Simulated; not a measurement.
# Ca2S2O8, PBE: a self-consistent calculation at fixed positions

Program: an electronic-structure code (development build), plane waves with its own PAW datasets. The cell is strained, with displaced atoms. It was generated, and needn't be a real material.

## Input

Lengths are in Å, energies in eV and positions fractional. Keys for the starting density, mixing and convergence are left out.

```yaml
crystal:
  lattice:
    - [-3.568373, 0.007746, 3.215022]
    - [-0.009368, -7.045828, -0.02761]
    - [3.544932, 0.017126, 3.188967]
  atoms:
    - { symbol: Ca, position: [0.353467, 0.761112, 0.356961] }
    - { symbol: Ca, position: [0.632979, 0.260449, 0.647814] }
    - { symbol: S, position: [0.178147, 0.250615, 0.164874] }
    - { symbol: S, position: [0.84502, 0.74993, 0.871727] }
    - { symbol: O, position: [0.835638, 0.273443, 0.133481] }
    - { symbol: O, position: [0.193247, 0.246665, 0.86642] }
    - { symbol: O, position: [0.818314, 0.770515, 0.139089] }
    - { symbol: O, position: [0.151378, 0.754772, 0.754147] }
    - { symbol: O, position: [0.311906, 0.442837, 0.334427] }
    - { symbol: O, position: [0.322367, 0.050684, 0.274363] }
    - { symbol: O, position: [0.700206, 0.57504, 0.722999] }
    - { symbol: O, position: [0.667762, 0.937763, 0.688489] }
kpoints:
  mp_grid: { grid: [4, 3, 4], shift: [0.5, 0.5, 0.0] }
magnetization:
  spin_polarized: false
scf:
  occupations: { method: fermi_dirac }
  lower_state_search: "off"
hamiltonian:
  pseudopotentials: { kind: paw }
  xc: pbe
basis:
  ecutwfc: 420
```

## Result

- Free energy: -9978.5689 eV per cell, -831.5474 eV per atom (its zero depends on the PAW datasets)
- Energy extrapolated to zero smearing: -9978.5689 eV per cell
- Valence electrons: 80
- k-points at the start of the run: 24
- Spin: not polarised

Electrons near each atom are the smooth valence density's integral over a sphere (radii in Å: Ca 1.40, S 1.32, O 0.95). The spheres may overlap, only waves up to 11 Å⁻¹ are summed, and the values aren't ionic charges.

| Atom | Electrons |
|---|---|
| Ca 1 | 8.64 |
| Ca 2 | 8.50 |
| S 3 | 8.34 |
| S 4 | 9.29 |
| O 5 | 5.71 |
| O 6 | 6.00 |
| O 7 | 6.19 |
| O 8 | 5.75 |
| O 9 | 5.72 |
| O 10 | 5.75 |
| O 11 | 5.87 |
| O 12 | 5.67 |

Long-wave Fourier components of the smooth valence density, as the integral over the cell of the density times exp(-iG·r), in electrons:

| h k l | d, Å | Re | Im |
|---|---|---|---|
| 0 1 0 | 7.046 | 0.53 | 0.98 |
| 1 0 0 | 4.777 | -4.42 | -0.55 |
| 0 0 1 | 4.742 | -0.21 | 1.42 |
| 1 -1 0 | 3.961 | 1.76 | -2.36 |
| 0 1 -1 | 3.948 | 3.58 | -1.90 |
| 1 1 0 | 3.946 | -4.32 | 0.16 |
| 0 1 1 | 3.920 | -2.32 | -4.21 |
| 1 0 -1 | 3.557 | 27.9 | 3.35 |
| 0 2 0 | 3.523 | -23.2 | 4.33 |
| 1 0 1 | 3.202 | -0.79 | 3.77 |
| 1 1 -1 | 3.178 | -2.12 | -3.59 |
| 1 -1 -1 | 3.172 | 1.89 | -0.92 |
| 1 -1 1 | 2.924 | 14.8 | -0.57 |
| 1 1 1 | 2.906 | -14.5 | -2.43 |

This state isn't known to be the ground state.
